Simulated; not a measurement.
# Mg4PtSi2, r2SCAN: a self-consistent calculation at fixed positions

Program: an electronic-structure code (development build), plane waves with its own PAW datasets. The cell is a crystal's, with a point defect. It was generated, and needn't be a real material.

## Input

Lengths are in Å, energies in eV and positions fractional. Keys for the starting density, mixing and convergence are left out.

```yaml
crystal:
  lattice:
    - [2.213628, 3.590294, -0.083894]
    - [-2.297079, 3.638475, -0.006976]
    - [-0.154451, -0.105346, 8.916518]
  atoms:
    - { symbol: Mg, position: [0.252829, 0.288104, 0.596947] }
    - { symbol: Mg, position: [0.706649, 0.702328, 0.098083] }
    - { symbol: Mg, position: [0.335023, 0.346102, 0.939941] }
    - { symbol: Mg, position: [0.705988, 0.687768, 0.468185] }
    - { symbol: Pt, position: [0.410052, 0.36314, 0.268741] }
    - { symbol: Si, position: [0.072169, 0.987647, 0.286232] }
    - { symbol: Si, position: [0.988619, 0.013681, 0.735421] }
kpoints:
  mp_grid: { grid: [5, 5, 2], shift: [0.5, 0.0, 0.0] }
magnetization:
  spin_polarized: false
scf:
  occupations: { method: methfessel_paxton, width: 0.2066 }
  lower_state_search: "off"
hamiltonian:
  pseudopotentials: { kind: paw }
  xc: r2scan
basis:
  ecutwfc: 500
```

## Result

- Free energy: -21519.9867 eV per cell, -3074.2838 eV per atom (its zero depends on the PAW datasets)
- Energy extrapolated to zero smearing: -21519.9868 eV per cell
- Valence electrons: 66
- k-points at the start of the run: 26
- Spin: not polarised

Electrons near each atom are the smooth valence density's integral over a sphere (radii in Å: Mg 1.40, Pt 1.40, Si 1.40). The spheres may overlap, only waves up to 11 Å⁻¹ are summed, and the values aren't ionic charges.

| Atom | Electrons |
|---|---|
| Mg 1 | 9.14 |
| Mg 2 | 8.91 |
| Mg 3 | 8.82 |
| Mg 4 | 8.94 |
| Pt 5 | 17.10 |
| Si 6 | 3.33 |
| Si 7 | 3.04 |

Long-wave Fourier components of the smooth valence density, as its integral over the cell times exp(-iG·r), in electrons:

| h k l | d, Å | Re | Im |
|---|---|---|---|
| 0 0 1 | 8.911 | -3.62 | -15.1 |
| 0 0 2 | 4.455 | 0.87 | -2.81 |
| 0 1 0 | 3.865 | -16.5 | -9.35 |
| 1 0 0 | 3.786 | -15.9 | -7.11 |
| 1 1 0 | 3.613 | -18.0 | 11.8 |
| 0 1 1 | 3.567 | 1.86 | 7.90 |
| 1 0 -1 | 3.539 | -7.32 | -10.9 |
| 0 1 -1 | 3.524 | -4.02 | -7.03 |
| 1 0 1 | 3.433 | 2.70 | 10.5 |
| 1 1 -1 | 3.378 | -1.65 | 6.80 |
| 1 1 1 | 3.319 | 7.53 | 2.54 |
| 0 0 3 | 2.970 | 1.68 | 12.3 |
| 1 0 -2 | 2.947 | -0.69 | 10.7 |
| 0 1 2 | 2.943 | 1.52 | 7.81 |

This state isn't known to be the ground state.
